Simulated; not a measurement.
# AgC, a composed functional: a self-consistent calculation at fixed positions

Program: an electronic-structure code (development build), plane waves with its own PAW datasets. The cell is a known structure type with other elements put in, then strained and with its atoms displaced. It was generated, and needn't be a real material.

## Input

Lengths are in Å, energies in eV and positions fractional. Keys for the starting density, mixing and convergence are left out.

```yaml
crystal:
  lattice:
    - [3.589331, -0.062664, 0.041909]
    - [-0.062664, 3.589793, -0.116849]
    - [0.041909, -0.116849, 3.730829]
  atoms:
    - { symbol: Ag, position: [0.022596, 0.952817, 0.984355] }
    - { symbol: C, position: [0.479463, 0.559104, 0.487899] }
kpoints:
  mp_grid: { grid: [5, 5, 5], shift: [0.0, 0.0, 0.0] }
magnetization:
  spin_polarized: false
scf:
  occupations: { method: gaussian, width: 0.0715 }
  lower_state_search: "off"
hamiltonian:
  pseudopotentials: { kind: paw }
  xc: { exchange: { rpw86: 0.59, pbe: 0.41 }, correlation: pbe }
basis:
  ecutwfc: 420
```

## Result

- Free energy: -7864.0739 eV per cell, -3932.0370 eV per atom (its zero depends on the PAW datasets)
- Energy extrapolated to zero smearing: -7864.0692 eV per cell
- Valence electrons: 23
- k-points at the start of the run: 63
- Spin: not polarised

Electrons near each atom are the smooth valence density's integral over a sphere (radii in Å: Ag 1.40, C 1.06). The spheres may overlap, only waves up to 11 Å⁻¹ are summed, and the values aren't ionic charges.

| Atom | Electrons |
|---|---|
| Ag 1 | 17.69 |
| C 2 | 2.91 |

Long-wave Fourier components of the smooth valence density, as its integral over the cell times exp(-iG·r), in electrons:

| h k l | d, Å | Re | Im |
|---|---|---|---|
| 0 0 1 | 3.724 | 11.6 | 1.21 |
| 1 0 0 | 3.587 | 11.4 | -2.33 |
| 0 1 0 | 3.583 | 11.0 | 5.06 |
| 0 1 -1 | 2.668 | 12.9 | 1.50 |
| 1 0 1 | 2.611 | 13.0 | -0.14 |
| 1 -1 0 | 2.579 | 11.6 | -3.96 |
| 1 0 -1 | 2.557 | 12.4 | -2.56 |
| 0 1 1 | 2.504 | 11.6 | 3.74 |
| 1 1 0 | 2.493 | 12.2 | 1.29 |
| 1 -1 1 | 2.183 | 7.82 | -3.81 |
| 1 1 -1 | 2.100 | 7.90 | 0.85 |
| 1 -1 -1 | 2.062 | 6.59 | -4.91 |
| 1 1 1 | 2.044 | 7.38 | 2.34 |
| 0 0 2 | 1.862 | 8.29 | 1.61 |

This state isn't known to be the ground state.
